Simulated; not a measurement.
# SbFe2Na3O6, a composed functional: a self-consistent calculation at fixed positions

Program: an electronic-structure code (development build), plane waves with its own PAW datasets. The cell is strained, with displaced atoms. It was generated, and needn't be a real material.

## Input

Lengths are in Å, energies in eV and positions fractional. Keys for the starting density, mixing and convergence are left out.

```yaml
crystal:
  lattice:
    - [2.596905, 4.523617, -0.008656]
    - [2.680927, -4.57217, 0.022929]
    - [1.750255, 0.002175, -5.306787]
  atoms:
    - { symbol: Sb, position: [0.03419, 0.009097, 0.9939] }
    - { symbol: Fe, position: [0.669825, 0.40122, 0.032253] }
    - { symbol: Fe, position: [0.299959, 0.653395, 0.978665] }
    - { symbol: Na, position: [0.476702, 0.483975, 0.503987] }
    - { symbol: Na, position: [0.785419, 0.15466, 0.511598] }
    - { symbol: Na, position: [0.190325, 0.814036, 0.515442] }
    - { symbol: O, position: [0.617384, 0.912002, 0.271488] }
    - { symbol: O, position: [0.994614, 0.271013, 0.831039] }
    - { symbol: O, position: [0.332565, 0.986477, 0.809106] }
    - { symbol: O, position: [0.977964, 0.644037, 0.215471] }
    - { symbol: O, position: [0.811977, 0.823877, 0.786706] }
    - { symbol: O, position: [0.281352, 0.299824, 0.203886] }
kpoints:
  mp_grid: { grid: [4, 4, 4], shift: [0.5, 0.0, 0.5] }
magnetization:
  spin_polarized: false
scf:
  occupations: { method: fermi_dirac }
  lower_state_search: "off"
hamiltonian:
  pseudopotentials: { kind: paw }
  xc:
    exchange: { pbe: { weight: 1.0, kappa: 0.705, mu: 0.1782 } }
    correlation: lyp
basis:
  ecutwfc: 420
```

## Result

- Free energy: -23199.0258 eV per cell, -1933.2522 eV per atom (its zero depends on the PAW datasets)
- Energy extrapolated to zero smearing: -23198.8994 eV per cell
- Valence electrons: 110
- k-points at the start of the run: 32
- Spin: not polarised

Electrons near each atom are the smooth valence density's integral over a sphere (radii in Å: Sb 1.40, Fe 1.40, Na 1.40, O 0.95). The spheres may overlap, only waves up to 11 Å⁻¹ are summed, and the values aren't ionic charges.

| Atom | Electrons |
|---|---|
| Sb 1 | 15.27 |
| Fe 2 | 15.89 |
| Fe 3 | 16.28 |
| Na 4 | 8.61 |
| Na 5 | 8.81 |
| Na 6 | 8.76 |
| O 7 | 5.64 |
| O 8 | 5.96 |
| O 9 | 5.95 |
| O 10 | 5.75 |
| O 11 | 5.82 |
| O 12 | 5.73 |

Long-wave Fourier components of the smooth valence density, as its integral over the cell times exp(-iG·r), in electrons:

| h k l | d, Å | Re | Im |
|---|---|---|---|
| 0 0 1 | 5.311 | 24.1 | 0.19 |
| 1 -1 0 | 4.547 | 0.90 | -1.28 |
| 0 1 0 | 4.429 | -1.03 | 4.48 |
| 1 0 0 | 4.356 | 2.12 | -4.43 |
| 0 1 1 | 3.972 | -8.16 | 9.04 |
| 1 0 1 | 3.936 | 9.38 | 0.41 |
| 1 -1 1 | 3.466 | 1.06 | -5.25 |
| 1 -1 -1 | 3.443 | 7.55 | -4.31 |
| 0 1 -1 | 3.022 | -4.94 | -7.24 |
| 1 0 -1 | 2.991 | 2.74 | -8.64 |
| 0 0 2 | 2.656 | 26.4 | 2.13 |
| 1 -2 0 | 2.617 | 0.46 | 12.8 |
| 0 1 2 | 2.611 | -14.6 | 6.51 |
| 1 0 2 | 2.606 | -0.80 | -1.96 |

This state isn't known to be the ground state.
